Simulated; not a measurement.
# Ni4Ho2Si4, PBE: a self-consistent calculation at fixed positions

Program: an electronic-structure code (development build), plane waves with its own PAW datasets. The cell is strained, with displaced atoms. It was generated, and needn't be a real material.

## Input

Lengths are in Å, energies in eV and positions fractional. Keys for the starting density, mixing and convergence are left out.

```yaml
crystal:
  lattice:
    - [-1.917385, 5.905279, 4.767733]
    - [3.934184, 0.014201, 0.023483]
    - [1.945787, 2.005268, -4.801677]
  atoms:
    - { symbol: Ni, position: [0.385056, 0.234241, 0.89208] }
    - { symbol: Ni, position: [0.868712, 0.255239, 0.364911] }
    - { symbol: Ni, position: [0.107325, 0.716866, 0.636573] }
    - { symbol: Ni, position: [0.637551, 0.771073, 0.125182] }
    - { symbol: Ho, position: [0.020518, 0.989523, 0.019409] }
    - { symbol: Ho, position: [0.506013, 0.059425, 0.484172] }
    - { symbol: Si, position: [0.205442, 0.336954, 0.422637] }
    - { symbol: Si, position: [0.693301, 0.394164, 0.956874] }
    - { symbol: Si, position: [0.30616, 0.639117, 0.099259] }
    - { symbol: Si, position: [0.79568, 0.686345, 0.560902] }
kpoints:
  mp_grid: { grid: [3, 5, 4], shift: [0.5, 0.0, 0.0] }
magnetization:
  spin_polarized: false
scf:
  occupations: { method: fermi_dirac }
  lower_state_search: "off"
hamiltonian:
  pseudopotentials: { kind: paw }
  xc: pbe
basis:
  ecutwfc: 420
```

## Result

- Free energy: -48542.0794 eV per cell, -4854.2079 eV per atom (its zero depends on the PAW datasets)
- Energy extrapolated to zero smearing: -48541.3568 eV per cell
- Valence electrons: 130
- k-points at the start of the run: 31
- Spin: not polarised

Electrons near each atom are the smooth valence density's integral over a sphere (radii in Å: Ni 1.38, Ho 1.40, Si 1.40). The spheres may overlap, only waves up to 11 Å⁻¹ are summed, and the values aren't ionic charges.

| Atom | Electrons |
|---|---|
| Ni 1 | 17.87 |
| Ni 2 | 18.03 |
| Ni 3 | 17.75 |
| Ni 4 | 18.07 |
| Ho 5 | 19.06 |
| Ho 6 | 19.08 |
| Si 7 | 3.85 |
| Si 8 | 3.95 |
| Si 9 | 3.94 |
| Si 10 | 3.86 |

Long-wave Fourier components of the smooth valence density, as the integral over the cell of the density times exp(-iG·r), in electrons:

| h k l | d, Å | Re | Im |
|---|---|---|---|
| 1 0 0 | 7.293 | 0.44 | 1.81 |
| 0 0 1 | 4.999 | 2.61 | -6.19 |
| 1 0 -1 | 4.804 | -28.1 | -4.46 |
| 1 0 1 | 3.669 | 25.0 | -2.32 |
| 0 1 0 | 3.656 | 25.4 | -4.59 |
| 2 0 0 | 3.646 | 26.1 | -4.67 |
| 1 -1 -1 | 3.626 | 23.1 | 1.68 |
| 0 1 1 | 3.470 | 1.93 | 0.38 |
| 1 -1 0 | 3.464 | -2.44 | -8.49 |
| 2 0 -1 | 3.445 | -3.70 | -5.50 |
| 1 1 0 | 3.102 | -4.76 | 9.28 |
| 2 -1 -1 | 3.061 | 1.20 | -2.26 |
| 1 1 1 | 2.799 | -23.5 | -7.33 |
| 2 -1 0 | 2.779 | -24.5 | 1.61 |

This state isn't known to be the ground state. Spin polarisation was switched off, and a magnetic state may lie much lower.
